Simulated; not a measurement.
# Sb2S2Ni3P, a composed functional: a self-consistent calculation at fixed positions

Program: an electronic-structure code (development build), plane waves with its own PAW datasets. The cell is a crystal's, with a point defect. It was generated, and needn't be a real material.

## Input

Lengths are in Å, energies in eV and positions fractional. Keys for the starting density, mixing and convergence are left out.

```yaml
crystal:
  lattice:
    - [2.901341, 1.631255, 4.643555]
    - [-3.007577, 1.754714, 4.665267]
    - [0.053801, -3.345967, 4.640067]
  atoms:
    - { symbol: Sb, position: [0.491716, 0.529498, 0.47204] }
    - { symbol: S, position: [0.194155, 0.230378, 0.224727] }
    - { symbol: S, position: [0.776659, 0.771485, 0.809543] }
    - { symbol: Ni, position: [0.506913, 0.504254, 0.980679] }
    - { symbol: Ni, position: [0.004064, 0.475411, 0.521476] }
    - { symbol: Ni, position: [0.521836, 0.985425, 0.509235] }
    - { symbol: Sb, position: [0.000105, 0.998121, 0.003575] }
    - { symbol: P, position: [0.572946, 0.066146, 0.974487] }
kpoints:
  mp_grid: { grid: [4, 4, 4], shift: [0.0, 0.0, 0.0] }
magnetization:
  spin_polarized: false
scf:
  occupations: { method: tetrahedron }
  lower_state_search: "off"
hamiltonian:
  pseudopotentials: { kind: paw }
  xc: { exchange: { rpbe: 0.8, slater: 0.2 }, correlation: lda }
total_charge: 1
basis:
  ecutwfc: 420
```

## Result

- Free energy: -33177.2151 eV per cell, -4147.1519 eV per atom (its zero depends on the PAW datasets)
- Valence electrons: 100
- k-points at the start of the run: 36
- Spin: not polarised

Electrons near each atom are the smooth valence density's integral over a sphere (radii in Å: Sb 1.40, S 1.32, Ni 1.38, P 1.39). The spheres may overlap, only waves up to 11 Å⁻¹ are summed, and the values aren't ionic charges.

| Atom | Electrons |
|---|---|
| Sb 1 | 12.88 |
| S 2 | 5.61 |
| S 3 | 5.72 |
| Ni 4 | 17.60 |
| Ni 5 | 17.47 |
| Ni 6 | 17.40 |
| Sb 7 | 13.05 |
| P 8 | 5.56 |

Long-wave Fourier components of the smooth valence density, as its integral over the cell times exp(-iG·r), in electrons:

| h k l | d, Å | Re | Im |
|---|---|---|---|
| 0 1 0 | 4.879 | -11.5 | 0.38 |
| 0 0 1 | 4.728 | -10.2 | 2.97 |
| 1 0 0 | 4.704 | -16.4 | 3.50 |
| 1 1 1 | 4.649 | 39.9 | 0.67 |
| 1 0 1 | 4.145 | -3.11 | 1.46 |
| 1 1 0 | 4.093 | -2.28 | -2.08 |
| 0 1 1 | 4.072 | 2.32 | -1.83 |
| 0 1 -1 | 2.973 | 9.55 | 0.60 |
| 1 -1 0 | 2.952 | 7.57 | 7.86 |
| 1 2 1 | 2.907 | 6.63 | -2.28 |
| 1 0 -1 | 2.867 | 7.26 | 0.77 |
| 1 1 2 | 2.860 | 5.06 | 8.34 |
| 2 1 1 | 2.856 | 7.42 | 2.04 |
| 1 -1 1 | 2.547 | 37.1 | -9.61 |

This state isn't known to be the ground state.
